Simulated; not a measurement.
# Li2Zn4Sn2Au2, a composed functional: a self-consistent calculation at fixed positions

Program: an electronic-structure code (development build), plane waves with its own PAW datasets. The cell is a stack of two films. It was generated, and needn't be a real material.

## Input

Lengths are in Å, energies in eV and positions fractional. Keys for the starting density, mixing and convergence are left out.

```yaml
crystal:
  lattice:
    - [4.294852, -0.017012, -0.015772]
    - [-2.132693, -3.945068, 0.049957]
    - [-0.042196, -0.129967, 12.401751]
  atoms:
    - { symbol: Li, position: [0.66774, 0.840879, 0.241659] }
    - { symbol: Li, position: [0.628143, 0.840776, 0.040507] }
    - { symbol: Zn, position: [0.007855, 0.542422, 0.095799] }
    - { symbol: Zn, position: [0.399232, 0.299917, 0.176266] }
    - { symbol: Zn, position: [0.768685, 0.874193, 0.57386] }
    - { symbol: Zn, position: [0.075636, 0.511574, 0.905358] }
    - { symbol: Sn, position: [0.422716, 0.170195, 0.502484] }
    - { symbol: Sn, position: [0.771117, 0.864502, 0.802869] }
    - { symbol: Au, position: [0.130501, 0.506554, 0.399764] }
    - { symbol: Au, position: [0.416506, 0.146455, 0.719931] }
kpoints:
  mp_grid: { grid: [5, 5, 2], shift: [0.5, 0.5, 0.0] }
magnetization:
  spin_polarized: false
scf:
  occupations: { method: fermi_dirac, width: 0.0802 }
  lower_state_search: "off"
hamiltonian:
  pseudopotentials: { kind: paw }
  xc: { exchange: r2scan, correlation: pbe }
basis:
  ecutwfc: 500
```

## Result

- Free energy: -52108.6922 eV per cell, -5210.8692 eV per atom (its zero depends on the PAW datasets)
- Energy extrapolated to zero smearing: -52108.6535 eV per cell
- Valence electrons: 120
- k-points at the start of the run: 26
- Spin: not polarised

Electrons near each atom are the smooth valence density's integral over a sphere (radii in Å: Li 1.40, Zn 1.40, Sn 1.40, Au 1.40). The spheres may overlap, only waves up to 11 Å⁻¹ are summed, and the values aren't ionic charges.

| Atom | Electrons |
|---|---|
| Li 1 | 2.65 |
| Li 2 | 2.76 |
| Zn 3 | 11.28 |
| Zn 4 | 11.13 |
| Zn 5 | 11.20 |
| Zn 6 | 11.13 |
| Sn 7 | 12.32 |
| Sn 8 | 12.30 |
| Au 9 | 17.77 |
| Au 10 | 17.93 |

Long-wave Fourier components of the smooth valence density, as its integral over the cell times exp(-iG·r), in electrons:

| h k l | d, Å | Re | Im |
|---|---|---|---|
| 0 0 1 | 12.399 | -10.4 | 11.3 |
| 0 0 2 | 6.200 | -0.30 | -2.11 |
| 0 0 3 | 4.133 | -20.7 | -19.2 |
| 0 1 0 | 3.953 | -7.16 | -7.45 |
| 0 1 1 | 3.789 | -17.6 | 33.6 |
| 1 0 0 | 3.786 | -0.95 | -9.84 |
| 1 -1 0 | 3.761 | -5.14 | -2.47 |
| 0 1 -1 | 3.743 | -10.9 | -19.7 |
| 1 0 1 | 3.625 | -0.56 | -4.32 |
| 1 0 -1 | 3.617 | 24.8 | 11.7 |
| 1 -1 -1 | 3.616 | -12.1 | -5.47 |
| 1 -1 1 | 3.583 | -0.56 | 8.88 |
| 0 1 2 | 3.365 | -20.4 | -8.85 |
| 0 1 -2 | 3.301 | -4.80 | 21.4 |

This state isn't known to be the ground state.
